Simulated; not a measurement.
# BeBr2, PBE: a self-consistent calculation at fixed positions

Program: an electronic-structure code (development build), plane waves with its own PAW datasets. The cell is a known structure type with other elements put in, at an estimated volume. It was generated, and needn't be a real material.

## Input

Lengths are in Å, energies in eV and positions fractional. Keys for the starting density, mixing and convergence are left out.

```yaml
crystal:
  lattice:
    - [3.629357, 0.0, 0.0]
    - [-1.814678, 3.143118, 0.0]
    - [0.0, -2.095408, 5.917385]
  atoms:
    - { symbol: Be, position: [0.0, 0.0, 0.0] }
    - { symbol: Br, position: [0.25, 0.5, 0.75] }
    - { symbol: Br, position: [0.75, 0.5, 0.25] }
kpoints:
  mp_grid: { grid: [6, 6, 3], shift: [0.0, 0.5, 0.0] }
magnetization:
  spin_polarized: false
scf:
  occupations: { method: fermi_dirac }
  lower_state_search: "off"
hamiltonian:
  pseudopotentials: { kind: paw }
  xc: pbe
basis:
  ecutwfc: 420
```

## Result

- Free energy: -5661.0833 eV per cell, -1887.0278 eV per atom (its zero depends on the PAW datasets)
- Energy extrapolated to zero smearing: -5661.0833 eV per cell
- Valence electrons: 16
- k-points at the start of the run: 33
- Spin: not polarised

Electrons near each atom are the smooth valence density's integral over a sphere (radii in Å: Be 1.31, Br 1.40). The spheres may overlap, only waves up to 11 Å⁻¹ are summed, and the values aren't ionic charges.

| Atom | Electrons |
|---|---|
| Be 1 | 1.34 |
| Br 2 | 6.06 |
| Br 3 | 6.06 |

Long-wave Fourier components of the smooth valence density, as its integral over the cell times exp(-iG·r), in electrons:

| h k l | d, Å | Re | Im |
|---|---|---|---|
| 0 0 1 | 5.917 | 1.31 | 0.00 |
| 1 0 0 | 3.095 | 0.42 | 0.00 |
| 1 -1 0 | 3.095 | 0.42 | 0.00 |
| 0 1 -1 | 3.095 | 0.42 | 0.00 |
| 1 0 -1 | 2.963 | -5.21 | 0.00 |
| 1 -1 1 | 2.963 | -5.21 | 0.00 |
| 0 1 0 | 2.963 | -5.21 | 0.00 |
| 0 0 2 | 2.959 | -5.17 | 0.00 |
| 0 1 -2 | 2.565 | 4.18 | 0.00 |
| 1 -1 -1 | 2.565 | 4.18 | 0.00 |
| 1 0 1 | 2.565 | 4.18 | 0.00 |
| 0 1 1 | 2.353 | 0.03 | 0.00 |
| 1 0 -2 | 2.353 | 0.03 | 0.00 |
| 1 -1 2 | 2.353 | 0.03 | 0.00 |

This state isn't known to be the ground state.
